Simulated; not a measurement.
# Sn2Mn2Co4, r2SCAN: a self-consistent calculation at fixed positions

Program: an electronic-structure code (development build), plane waves with its own PAW datasets. The cell is disordered. It was generated, and needn't be a real material.

## Input

Lengths are in Å, energies in eV and positions fractional. Keys for the starting density, mixing and convergence are left out.

```yaml
crystal:
  lattice:
    - [4.486063, 0.3258, -0.009888]
    - [-0.315121, 5.397901, 0.756227]
    - [0.190461, 0.13502, 4.917122]
  atoms:
    - { symbol: Sn, position: [0.132688, 0.068455, 0.753286] }
    - { symbol: Sn, position: [0.221695, 0.621625, 0.666525] }
    - { symbol: Mn, position: [0.644147, 0.30878, 0.780347] }
    - { symbol: Mn, position: [0.006535, 0.241469, 0.258591] }
    - { symbol: Co, position: [0.505798, 0.39691, 0.250987] }
    - { symbol: Co, position: [0.737207, 0.719207, 0.442399] }
    - { symbol: Co, position: [0.185126, 0.746445, 0.159383] }
    - { symbol: Co, position: [0.707812, 0.738404, 0.927224] }
kpoints:
  mp_grid: { grid: [4, 4, 4], shift: [0.0, 0.5, 0.5] }
magnetization:
  spin_polarized: false
scf:
  occupations: { method: fermi_dirac }
  lower_state_search: "off"
hamiltonian:
  pseudopotentials: { kind: paw }
  xc: r2scan
basis:
  ecutwfc: 500
```

## Result

- Free energy: -40402.5292 eV per cell, -5050.3162 eV per atom (its zero depends on the PAW datasets)
- Energy extrapolated to zero smearing: -40402.2623 eV per cell
- Valence electrons: 126
- k-points at the start of the run: 32
- Spin: not polarised

Electrons near each atom are the smooth valence density's integral over a sphere (radii in Å: Sn 1.40, Mn 1.40, Co 1.39). The spheres may overlap, only waves up to 11 Å⁻¹ are summed, and the values aren't ionic charges.

| Atom | Electrons |
|---|---|
| Sn 1 | 12.67 |
| Sn 2 | 12.69 |
| Mn 3 | 14.62 |
| Mn 4 | 14.38 |
| Co 5 | 16.86 |
| Co 6 | 16.83 |
| Co 7 | 16.95 |
| Co 8 | 16.82 |

Long-wave Fourier components of the smooth valence density, as the integral over the cell of the density times exp(-iG·r), in electrons:

| h k l | d, Å | Re | Im |
|---|---|---|---|
| 0 1 0 | 5.386 | -18.6 | 14.1 |
| 0 0 1 | 4.853 | 3.89 | -5.97 |
| 1 0 0 | 4.494 | -0.07 | 6.93 |
| 0 1 1 | 3.939 | 3.79 | 12.4 |
| 1 1 0 | 3.464 | 16.3 | -3.89 |
| 1 -1 0 | 3.438 | 20.8 | -9.32 |
| 1 0 1 | 3.360 | -7.43 | -4.31 |
| 0 1 -1 | 3.345 | 4.55 | -6.89 |
| 1 0 -1 | 3.239 | 3.95 | 1.17 |
| 1 1 1 | 3.015 | 7.37 | -5.06 |
| 1 -1 -1 | 2.912 | -9.06 | -0.49 |
| 1 -1 1 | 2.710 | -0.27 | -6.42 |
| 0 2 0 | 2.693 | -42.9 | -2.93 |
| 1 1 -1 | 2.657 | 5.24 | 4.95 |

This state isn't known to be the ground state. Spin polarisation was switched off, and a magnetic state may lie much lower.
